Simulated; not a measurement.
# NiF2C2S2, PBE +U: a self-consistent calculation at fixed positions

Program: an electronic-structure code (development build), plane waves with its own PAW datasets. The cell is a known structure type with other elements put in, then strained and with its atoms displaced. It was generated, and needn't be a real material.

## Input

Lengths are in Å, energies in eV and positions fractional. Keys for the starting density, mixing and convergence are left out.

```yaml
crystal:
  lattice:
    - [-0.015914, 3.581397, 0.019326]
    - [5.261516, -1.813801, -0.01388]
    - [1.858768, -0.039539, -5.856829]
  atoms:
    - { symbol: Ni, position: [0.013203, 0.993128, 0.992665] }
    - { symbol: F, position: [0.838444, 0.730172, 0.821278] }
    - { symbol: F, position: [0.139093, 0.265468, 0.163041] }
    - { symbol: C, position: [0.772174, 0.533734, 0.775497] }
    - { symbol: C, position: [0.237276, 0.493627, 0.211437] }
    - { symbol: S, position: [0.61911, 0.248599, 0.754544] }
    - { symbol: S, position: [0.382915, 0.7524, 0.260514] }
kpoints:
  mp_grid: { grid: [5, 4, 3], shift: [0.5, 0.5, 0.5] }
magnetization:
  spin_polarized: true
scf:
  occupations: { method: fermi_dirac }
hamiltonian:
  pseudopotentials: { kind: paw }
  xc: pbe
  hubbard:
    projectors: all-electron-ortho-atomic
    sites: [{ species: Ni, l: d, u_eff: 4.11 }]
basis:
  ecutwfc: 420
```

## Result

- Free energy: -9748.7690 eV per cell, -1392.6813 eV per atom (its zero depends on the PAW datasets)
- Energy extrapolated to zero smearing: -9748.7120 eV per cell
- Valence electrons: 52
- k-points at the start of the run: 30
- Spin: collinear
- Total spin moment of the cell: about 0.6 μB

Electrons near each atom are the smooth valence density's integral over a sphere (radii in Å: Ni 1.38, F 0.96, C 1.06, S 1.32). The spheres may overlap, only waves up to 11 Å⁻¹ are summed, and the values aren't ionic charges. The spin moments are the program's own, from other spheres that don't overlap.

| Atom | Electrons | Spin moment, μB |
|---|---|---|
| Ni 1 | 17.70 | 0.82 |
| F 2 | 7.10 | -0.01 |
| F 3 | 6.86 | 0.01 |
| C 4 | 5.54 | -0.06 |
| C 5 | 4.77 | -0.01 |
| S 6 | 5.89 | 0.00 |
| S 7 | 6.00 | 0.00 |

Eigenvalues of the Hubbard occupation matrices (spin up; spin down):

- Ni 1 3d: 0.93 0.98 0.98 0.98 0.98; 0.19 0.88 0.97 0.98 0.98

Long-wave Fourier components of the smooth valence density, as its integral over the cell times exp(-iG·r), in electrons:

| h k l | d, Å | Re | Im |
|---|---|---|---|
| 0 0 1 | 5.855 | 23.8 | 1.08 |
| 0 1 0 | 5.006 | 8.37 | 1.14 |
| 0 1 1 | 4.546 | 10.9 | 0.33 |
| 1 -1 0 | 3.377 | 18.3 | -1.30 |
| 1 0 0 | 3.366 | 16.9 | -0.75 |
| 0 1 -1 | 3.338 | 16.9 | -0.60 |
| 1 -1 -1 | 3.079 | 2.69 | -2.57 |
| 1 0 1 | 3.042 | 1.29 | -0.96 |
| 0 1 2 | 2.946 | 9.24 | 0.98 |
| 0 0 2 | 2.928 | -1.11 | 0.75 |
| 1 0 -1 | 2.809 | 30.3 | -1.68 |
| 1 -1 1 | 2.793 | 29.9 | 0.20 |
| 0 2 1 | 2.605 | 11.4 | 1.29 |
| 0 2 0 | 2.503 | 3.05 | 0.18 |

This state isn't known to be the ground state.
